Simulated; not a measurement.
# ZnWO6Sr2, PBE: a self-consistent calculation at fixed positions

Program: an electronic-structure code (development build), plane waves with its own PAW datasets. The cell matches entry 1541623 of the Crystallography Open Database, at 1.007 times its volume per atom.

## Input

Lengths are in Å, energies in eV and positions fractional. Keys for the starting density, mixing and convergence are left out.

```yaml
crystal:
  lattice:
    - [0.0, 3.987437, 3.987437]
    - [3.987437, 0.0, 3.987437]
    - [3.987437, 3.987437, 0.0]
  atoms:
    - { symbol: Zn, position: [0.5, 0.5, 0.5] }
    - { symbol: W, position: [0.0, 0.0, 0.0] }
    - { symbol: O, position: [0.725, 0.275, 0.275] }
    - { symbol: O, position: [0.275, 0.725, 0.275] }
    - { symbol: O, position: [0.275, 0.725, 0.725] }
    - { symbol: O, position: [0.725, 0.275, 0.725] }
    - { symbol: O, position: [0.275, 0.275, 0.725] }
    - { symbol: O, position: [0.725, 0.725, 0.275] }
    - { symbol: Sr, position: [0.25, 0.25, 0.25] }
    - { symbol: Sr, position: [0.75, 0.75, 0.75] }
kpoints:
  mp_grid: { grid: [4, 4, 4], shift: [0.0, 0.0, 0.0] }
magnetization:
  spin_polarized: false
scf:
  occupations: { method: fermi_dirac }
  lower_state_search: "off"
hamiltonian:
  pseudopotentials: { kind: paw }
  xc: pbe
basis:
  ecutwfc: 420
```

## Result

- Free energy: -24198.6496 eV per cell, -2419.8650 eV per atom (its zero depends on the PAW datasets)
- Energy extrapolated to zero smearing: -24198.6059 eV per cell
- Valence electrons: 82
- k-points at the start of the run: 8
- Spin: not polarised

Electrons near each atom are the smooth valence density's integral over a sphere (radii in Å: Zn 1.40, W 1.40, O 0.95, Sr 1.40). The spheres may overlap, only waves up to 11 Å⁻¹ are summed, and the values aren't ionic charges.

| Atom | Electrons |
|---|---|
| Zn 1 | 14.26 |
| W 2 | 12.03 |
| O 3 | 5.67 |
| O 4 | 5.67 |
| O 5 | 5.67 |
| O 6 | 5.67 |
| O 7 | 5.67 |
| O 8 | 5.67 |
| Sr 9 | 8.02 |
| Sr 10 | 8.02 |

Long-wave Fourier components of the smooth valence density, as its integral over the cell times exp(-iG·r), in electrons:

| h k l | d, Å | Re | Im |
|---|---|---|---|
| 0 0 1 | 4.604 | -4.94 | 0.00 |
| 0 1 0 | 4.604 | -4.94 | 0.00 |
| 1 0 0 | 4.604 | -4.94 | 0.00 |
| 1 1 1 | 4.604 | -4.94 | 0.00 |
| 0 1 1 | 3.987 | 17.2 | 0.00 |
| 1 0 1 | 3.987 | 17.2 | 0.00 |
| 1 1 0 | 3.987 | 17.2 | 0.00 |
| 0 1 -1 | 2.820 | 15.5 | 0.00 |
| 1 0 -1 | 2.820 | 15.5 | 0.00 |
| 1 1 2 | 2.820 | 15.5 | 0.00 |
| 1 2 1 | 2.820 | 15.5 | 0.00 |
| 1 -1 0 | 2.820 | 15.5 | 0.00 |
| 2 1 1 | 2.820 | 15.5 | 0.00 |
| 0 1 2 | 2.405 | -0.95 | 0.00 |

This state isn't known to be the ground state.
